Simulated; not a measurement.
# Ni2As2, r2SCAN +U: a self-consistent calculation at fixed positions

Program: an electronic-structure code (development build), plane waves with its own PAW datasets. The cell is a known structure type with other elements put in, at an estimated volume. It was generated, and needn't be a real material.

## Input

Lengths are in Å, energies in eV and positions fractional. Keys for the starting density, mixing and convergence are left out.

```yaml
crystal:
  lattice:
    - [5.1989995, 2.59949975, 2.59949975]
    - [2.59949975, 5.1989995, 2.59949975]
    - [2.59949975, 2.59949975, 5.1989995]
  atoms:
    - { symbol: Ni, position: [0.0, 0.0, 0.0], spin: 3.0 }
    - { symbol: Ni, position: [0.5, 0.5, 0.5], spin: 3.0 }
    - { symbol: As, position: [0.25, 0.25, 0.25] }
    - { symbol: As, position: [0.75, 0.75, 0.75] }
kpoints:
  mp_grid: { grid: [6, 6, 6], shift: [0.5, 0.5, 0.5] }
magnetization:
  spin_polarized: true
scf:
  occupations: { method: fermi_dirac, width: 0.0693 }
hamiltonian:
  pseudopotentials: { kind: paw }
  xc: r2scan
  hubbard:
    projectors: all-electron-ortho-atomic
    sites: [{ species: Ni, l: d, u_eff: 6.0 }]
basis:
  ecutwfc: 500
```

## Result

- Free energy: -21415.3776 eV per cell, -5353.8444 eV per atom (its zero depends on the PAW datasets)
- Energy extrapolated to zero smearing: -21415.3678 eV per cell
- Valence electrons: 66
- k-points at the start of the run: 28
- Spin: collinear
- Total spin moment of the cell: about 2.3 μB

Electrons near each atom are the smooth valence density's integral over a sphere (radii in Å: Ni 1.38, As 1.40). The spheres may overlap, only waves up to 11 Å⁻¹ are summed, and the values aren't ionic charges. The spin moments are the program's own, from other spheres that don't overlap.

| Atom | Electrons | Spin moment, μB |
|---|---|---|
| Ni 1 | 17.18 | 1.53 |
| Ni 2 | 17.18 | 1.53 |
| As 3 | 14.12 | -0.24 |
| As 4 | 14.12 | -0.24 |

Long-wave Fourier components of the smooth valence density, as the integral over the cell of the density times exp(-iG·r), in electrons:

| h k l | d, Å | Re | Im |
|---|---|---|---|
| 1 0 1 | 3.002 | 6.83 | 0.00 |
| 1 1 0 | 3.002 | 6.83 | 0.00 |
| 0 1 1 | 3.002 | 6.83 | 0.00 |
| 2 2 2 | 3.002 | 6.84 | 0.00 |
| 1 1 2 | 2.599 | 43.0 | 0.00 |
| 1 2 1 | 2.599 | 43.0 | 0.00 |
| 2 1 1 | 2.599 | 43.0 | 0.00 |
| 0 1 -1 | 1.838 | 32.5 | 0.00 |
| 1 0 -1 | 1.838 | 32.5 | 0.00 |
| 1 -1 0 | 1.838 | 32.5 | 0.00 |
| 3 2 3 | 1.838 | 32.5 | 0.00 |
| 2 3 3 | 1.838 | 32.5 | 0.00 |
| 3 3 2 | 1.838 | 32.5 | 0.00 |
| 0 0 2 | 1.568 | 5.80 | 0.00 |

This state isn't known to be the ground state.
